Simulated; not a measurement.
# SnB2O6Mg, PBE: a self-consistent calculation at fixed positions

Program: an electronic-structure code (development build), plane waves with its own PAW datasets. The cell is strained, with displaced atoms. It was generated, and needn't be a real material.

## Input

Lengths are in Å, energies in eV and positions fractional. Keys for the starting density, mixing and convergence are left out.

```yaml
crystal:
  lattice:
    - [2.412341, 4.135604, -0.04604]
    - [-2.368208, 4.110123, -0.001289]
    - [-2.430234, 1.332653, 5.111275]
  atoms:
    - { symbol: Sn, position: [0.48865, 0.010016, 0.502297] }
    - { symbol: B, position: [0.289435, 0.4267, 0.81899] }
    - { symbol: B, position: [0.729816, 0.528258, 0.192623] }
    - { symbol: O, position: [0.515763, 0.249886, 0.738015] }
    - { symbol: O, position: [0.230337, 0.796178, 0.737607] }
    - { symbol: O, position: [0.989165, 0.496521, 0.729681] }
    - { symbol: O, position: [0.468585, 0.751259, 0.270984] }
    - { symbol: O, position: [0.760728, 0.221714, 0.271142] }
    - { symbol: O, position: [0.005555, 0.539596, 0.245204] }
    - { symbol: Mg, position: [0.012243, 0.993452, 0.995522] }
kpoints:
  mp_grid: { grid: [5, 5, 4], shift: [0.5, 0.5, 0.5] }
magnetization:
  spin_polarized: false
scf:
  occupations: { method: fermi_dirac }
  lower_state_search: "off"
hamiltonian:
  pseudopotentials: { kind: paw }
  xc: pbe
basis:
  ecutwfc: 420
```

## Result

- Free energy: -11668.1196 eV per cell, -1166.8120 eV per atom (its zero depends on the PAW datasets)
- Energy extrapolated to zero smearing: -11668.1196 eV per cell
- Valence electrons: 66
- k-points at the start of the run: 50
- Spin: not polarised

Electrons near each atom are the smooth valence density's integral over a sphere (radii in Å: Sn 1.40, B 1.15, O 0.95, Mg 1.40). The spheres may overlap, only waves up to 11 Å⁻¹ are summed, and the values aren't ionic charges.

| Atom | Electrons |
|---|---|
| Sn 1 | 12.16 |
| B 2 | 5.75 |
| B 3 | 5.74 |
| O 4 | 6.01 |
| O 5 | 5.79 |
| O 6 | 5.89 |
| O 7 | 5.84 |
| O 8 | 5.97 |
| O 9 | 5.86 |
| Mg 10 | 9.32 |

Long-wave Fourier components of the smooth valence density, as the integral over the cell of the density times exp(-iG·r), in electrons:

| h k l | d, Å | Re | Im |
|---|---|---|---|
| 0 0 1 | 5.096 | -3.79 | 0.36 |
| 1 1 0 | 3.992 | -0.61 | 0.33 |
| 1 0 0 | 3.987 | -1.26 | -1.60 |
| 0 1 1 | 3.985 | -0.07 | 1.74 |
| 1 0 -1 | 3.684 | 6.36 | -0.32 |
| 1 1 1 | 3.611 | 6.60 | -0.48 |
| 0 1 0 | 3.609 | 6.47 | 0.36 |
| 1 1 -1 | 2.819 | 21.4 | 0.81 |
| 0 1 2 | 2.815 | 22.7 | 0.69 |
| 1 0 1 | 2.783 | 23.3 | -0.19 |
| 0 0 2 | 2.548 | -11.5 | -0.11 |
| 1 0 -2 | 2.489 | -0.71 | 0.36 |
| 1 1 2 | 2.443 | -0.93 | 1.32 |
| 0 1 -1 | 2.442 | -2.28 | -0.02 |

This state isn't known to be the ground state.
